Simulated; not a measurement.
# SnCl2Cu, a composed functional: a self-consistent calculation at fixed positions

Program: an electronic-structure code (development build), plane waves with its own PAW datasets. The cell is a known structure type with other elements put in, then strained and with its atoms displaced. It was generated, and needn't be a real material.

## Input

Lengths are in Å, energies in eV and positions fractional. Keys for the starting density, mixing and convergence are left out.

```yaml
crystal:
  lattice:
    - [0.979013, -1.730461, -3.314744]
    - [0.005395, 1.954893, -3.29664]
    - [6.453308, 1.696982, 3.282109]
  atoms:
    - { symbol: Sn, position: [0.513592, 0.49842, 0.493837] }
    - { symbol: Cl, position: [0.112391, 0.090017, 0.32879] }
    - { symbol: Cl, position: [0.907845, 0.893395, 0.660967] }
    - { symbol: Cu, position: [0.003613, 0.010365, 0.994906], spin: 1.0 }
kpoints:
  mp_grid: { grid: [3, 3, 2], shift: [0, 0, 0] }
magnetization:
  spin_polarized: true
scf:
  occupations: { method: gaussian, width: 0.0231 }
hamiltonian:
  pseudopotentials: { kind: paw }
  xc: { exchange: pbesol, correlation: pbesol, exx: { coeff: 0.261 } }
basis:
  ecutwfc: 420
```

## Result

The hybrid ran on the mesh above. Its free energy and density were then corrected to a 6×6×3 mesh, by adding the change that a PBEsol run showed between the two meshes.

- Free energy: -14706.3234 eV per cell, -3676.5809 eV per atom (its zero depends on the PAW datasets)
- Valence electrons: 47
- k-points at the start of the run: 10
- Spin: collinear
- Total spin moment of the cell: about 0.0 μB

Electrons near each atom are the smooth valence density's integral over a sphere (radii in Å: Sn 1.40, Cl 1.28, Cu 1.40). The spheres may overlap, only waves up to 11 Å⁻¹ are summed, and the values aren't ionic charges. The spin moments are the program's own, from other spheres that don't overlap.

| Atom | Electrons | Spin moment, μB |
|---|---|---|
| Sn 1 | 12.46 | -0.01 |
| Cl 2 | 6.44 | 0.01 |
| Cl 3 | 6.43 | 0.01 |
| Cu 4 | 18.18 | 0.03 |

Long-wave Fourier components of the smooth valence density, as its integral over the cell times exp(-iG·r), in electrons:

| h k l | d, Å | Re | Im |
|---|---|---|---|
| 0 0 1 | 7.091 | -0.51 | -0.10 |
| 0 0 2 | 3.546 | 20.7 | 1.45 |
| 1 1 -1 | 3.304 | 11.6 | -1.06 |
| 1 0 0 | 3.286 | 12.7 | 0.00 |
| 0 1 0 | 3.258 | 12.7 | -0.75 |
| 1 1 0 | 3.189 | 25.7 | -1.97 |
| 1 0 -1 | 3.173 | 24.2 | -1.94 |
| 0 1 -1 | 3.152 | 24.0 | -1.67 |
| 1 1 -2 | 2.832 | 15.5 | -2.86 |
| 1 0 1 | 2.821 | 16.1 | -0.04 |
| 0 1 1 | 2.800 | 16.1 | -0.57 |
| 1 1 1 | 2.628 | 0.90 | -0.63 |
| 1 0 -2 | 2.619 | 1.39 | 0.64 |
| 0 1 -2 | 2.609 | 1.30 | -1.22 |

This state isn't known to be the ground state.
